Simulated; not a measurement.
# Ca2, LDA: a self-consistent calculation at fixed positions

Program: an electronic-structure code (development build), plane waves with its own PAW datasets. The system is an isolated atom, molecule or cluster in a periodic box.

## Input

Lengths are in Å, energies in eV and positions fractional. Keys for the starting density, mixing and convergence are left out.

```yaml
crystal:
  lattice:
    - [11.756628, 0.0, 0.0]
    - [0.0, 11.880632, 0.0]
    - [0.0, 0.0, 11.60102]
  atoms:
    - { symbol: Ca, position: [0.297388, 0.436602, 0.795212] }
    - { symbol: Ca, position: [0.395531, 0.199866, 0.980363] }
kpoints:
  mp_grid: { grid: [1, 1, 1], shift: [0.0, 0.0, 0.0] }
magnetization:
  spin_polarized: false
scf:
  occupations: { method: fermi_dirac }
  lower_state_search: "off"
hamiltonian:
  pseudopotentials: { kind: paw }
  xc: lda
basis:
  ecutwfc: 420
```

## Result

- Free energy: -3541.1008 eV per cell, -1770.5504 eV per atom (its zero depends on the PAW datasets)
- Energy extrapolated to zero smearing: -3541.0672 eV per cell
- Valence electrons: 20
- k-points at the start of the run: 1
- Spin: not polarised

Electrons near each atom are the smooth valence density's integral over a sphere (radii in Å: Ca 1.40). The spheres may overlap, only waves up to 11 Å⁻¹ are summed, and the values aren't ionic charges.

| Atom | Electrons |
|---|---|
| Ca 1 | 8.25 |
| Ca 2 | 8.25 |

Long-wave Fourier components of the smooth valence density, as its integral over the cell times exp(-iG·r), in electrons:

| h k l | d, Å | Re | Im |
|---|---|---|---|
| 0 1 0 | 11.881 | -5.75 | -12.6 |
| 1 0 0 | 11.757 | -10.2 | -14.7 |
| 0 0 1 | 11.601 | 11.9 | 10.2 |
| 1 1 0 | 8.357 | -8.25 | 13.9 |
| 1 -1 0 | 8.357 | 8.68 | -1.56 |
| 0 1 1 | 8.300 | 4.79 | -16.9 |
| 0 1 -1 | 8.300 | -3.91 | -1.82 |
| 1 0 1 | 8.258 | 1.10 | -11.1 |
| 1 0 -1 | 8.258 | -16.5 | -4.40 |
| 1 1 1 | 6.781 | -15.8 | 5.42 |
| 1 1 -1 | 6.781 | 1.50 | 8.78 |
| 1 -1 1 | 6.781 | -0.88 | -0.51 |
| 1 -1 -1 | 6.781 | 9.58 | -11.7 |
| 0 2 0 | 5.940 | -0.92 | 1.06 |

This state isn't known to be the ground state.
